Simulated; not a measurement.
# Sc2Fe2O6, r2SCAN: a self-consistent calculation at fixed positions

Program: an electronic-structure code (development build), plane waves with its own PAW datasets. The cell matches entry 4122825 of the Crystallography Open Database, at 1.020 times its volume per atom.

## Input

Lengths are in Å, energies in eV and positions fractional. Keys for the starting density, mixing and convergence are left out.

```yaml
crystal:
  lattice:
    - [2.61569, 4.530507, 0.0]
    - [-2.61569, 4.530507, 0.0]
    - [0.0, -3.020335, 4.676341]
  atoms:
    - { symbol: Sc, position: [0.2105, 0.2105, 0.6315] }
    - { symbol: Sc, position: [0.7105, 0.7105, 0.1315] }
    - { symbol: Fe, position: [0.0, 0.0, 0.0] }
    - { symbol: Fe, position: [0.5, 0.5, 0.5] }
    - { symbol: O, position: [0.1205, 0.3997, 0.3135] }
    - { symbol: O, position: [0.7933, 0.1205, 0.3135] }
    - { symbol: O, position: [0.3997, 0.7933, 0.3135] }
    - { symbol: O, position: [0.2933, 0.8997, 0.8135] }
    - { symbol: O, position: [0.8997, 0.6205, 0.8135] }
    - { symbol: O, position: [0.6205, 0.2933, 0.8135] }
kpoints:
  mp_grid: { grid: [4, 4, 4], shift: [0.0, 0.0, 0.5] }
magnetization:
  spin_polarized: false
scf:
  occupations: { method: fermi_dirac }
  lower_state_search: "off"
hamiltonian:
  pseudopotentials: { kind: paw }
  xc: r2scan
basis:
  ecutwfc: 500
```

## Result

- Free energy: -16672.2658 eV per cell, -1667.2266 eV per atom (its zero depends on the PAW datasets)
- Energy extrapolated to zero smearing: -16672.0711 eV per cell
- Valence electrons: 90
- k-points at the start of the run: 10
- Spin: not polarised

Electrons near each atom are the smooth valence density's integral over a sphere (radii in Å: Sc 1.40, Fe 1.40, O 0.95). The spheres may overlap, only waves up to 11 Å⁻¹ are summed, and the values aren't ionic charges.

| Atom | Electrons |
|---|---|
| Sc 1 | 9.95 |
| Sc 2 | 9.95 |
| Fe 3 | 15.87 |
| Fe 4 | 15.87 |
| O 5 | 5.71 |
| O 6 | 5.71 |
| O 7 | 5.71 |
| O 8 | 5.71 |
| O 9 | 5.71 |
| O 10 | 5.71 |

Long-wave Fourier components of the smooth valence density, as its integral over the cell times exp(-iG·r), in electrons:

| h k l | d, Å | Re | Im |
|---|---|---|---|
| 1 0 -1 | 3.806 | 14.4 | 10.0 |
| 1 1 0 | 3.806 | 14.4 | -10.0 |
| 0 1 -1 | 3.806 | 14.4 | 10.0 |
| 1 1 -2 | 2.773 | 24.8 | -9.43 |
| 0 1 1 | 2.773 | 24.8 | 9.43 |
| 1 0 1 | 2.773 | 24.8 | 9.43 |
| 2 1 -1 | 2.616 | 20.2 | 0.00 |
| 1 2 -1 | 2.616 | 20.2 | 0.00 |
| 1 -1 0 | 2.616 | 20.2 | 0.00 |
| 0 0 2 | 2.338 | 3.10 | 5.89 |
| 2 1 -2 | 2.283 | 16.4 | 6.92 |
| 1 2 0 | 2.283 | 16.4 | -6.92 |
| 1 2 -2 | 2.283 | -16.4 | -6.92 |
| 1 -1 1 | 2.283 | 16.4 | -6.92 |

This state isn't known to be the ground state.
